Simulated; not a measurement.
# Ga4CaCsO7, PBE: a self-consistent calculation at fixed positions

Program: an electronic-structure code (development build), plane waves with its own PAW datasets. The cell is a crystal's, with a point defect. It was generated, and needn't be a real material.

## Input

Lengths are in Å, energies in eV and positions fractional. Keys for the starting density, mixing and convergence are left out.

```yaml
crystal:
  lattice:
    - [0.019593, 0.041301, 5.314615]
    - [4.224964, -4.581829, 2.636129]
    - [4.228809, 4.602836, -2.604797]
  atoms:
    - { symbol: Ga, position: [0.627371, 0.122617, 0.454921] }
    - { symbol: Ga, position: [0.300154, 0.879152, 0.542451] }
    - { symbol: Ga, position: [0.631268, 0.541975, 0.877966] }
    - { symbol: Ga, position: [0.289095, 0.461259, 0.123046] }
    - { symbol: Ca, position: [0.934859, 0.498777, 0.494327] }
    - { symbol: Cs, position: [0.996626, 0.999781, 0.996836] }
    - { symbol: O, position: [0.280437, 0.122034, 0.463239] }
    - { symbol: O, position: [0.926668, 0.881014, 0.539349] }
    - { symbol: O, position: [0.269714, 0.538096, 0.871056] }
    - { symbol: O, position: [0.933243, 0.464728, 0.128635] }
    - { symbol: O, position: [0.755285, 0.329683, 0.671753] }
    - { symbol: O, position: [0.579317, 0.191105, 0.185405] }
    - { symbol: O, position: [0.58225, 0.810575, 0.817673] }
kpoints:
  mp_grid: { grid: [4, 3, 3], shift: [0.0, 0.5, 0.5] }
magnetization:
  spin_polarized: false
scf:
  occupations: { method: fermi_dirac }
  lower_state_search: "off"
hamiltonian:
  pseudopotentials: { kind: paw }
  xc: pbe
basis:
  ecutwfc: 420
```

## Result

- Free energy: -26597.3303 eV per cell, -2045.9485 eV per atom (its zero depends on the PAW datasets)
- Energy extrapolated to zero smearing: -26597.2711 eV per cell
- Valence electrons: 113
- k-points at the start of the run: 19
- Spin: not polarised

Electrons near each atom are the smooth valence density's integral over a sphere (radii in Å: Ga 1.40, Ca 1.40, Cs 1.40, O 0.95). The spheres may overlap, only waves up to 11 Å⁻¹ are summed, and the values aren't ionic charges.

| Atom | Electrons |
|---|---|
| Ga 1 | 13.24 |
| Ga 2 | 12.69 |
| Ga 3 | 13.17 |
| Ga 4 | 12.73 |
| Ca 5 | 8.36 |
| Cs 6 | 6.74 |
| O 7 | 5.73 |
| O 8 | 5.69 |
| O 9 | 5.68 |
| O 10 | 5.70 |
| O 11 | 5.69 |
| O 12 | 5.65 |
| O 13 | 5.66 |

Long-wave Fourier components of the smooth valence density, as its integral over the cell times exp(-iG·r), in electrons:

| h k l | d, Å | Re | Im |
|---|---|---|---|
| 0 0 1 | 6.248 | -8.40 | 4.75 |
| 0 1 0 | 6.217 | -8.53 | -4.97 |
| 1 0 0 | 4.636 | -9.49 | 2.66 |
| 0 1 -1 | 4.612 | -12.5 | 4.58 |
| 1 1 -1 | 4.574 | -13.5 | -6.21 |
| 1 1 0 | 4.514 | 4.50 | 2.40 |
| 1 0 -1 | 4.484 | 6.17 | 2.60 |
| 0 1 1 | 4.227 | -44.5 | 0.89 |
| 1 0 1 | 3.252 | -11.0 | -5.65 |
| 1 -1 0 | 3.232 | -12.5 | -5.31 |
| 1 2 -1 | 3.201 | -7.50 | 1.64 |
| 1 1 -2 | 3.198 | -8.52 | 1.18 |
| 1 1 1 | 3.138 | 24.2 | 12.6 |
| 0 0 2 | 3.124 | 24.0 | -3.08 |

This state isn't known to be the ground state.
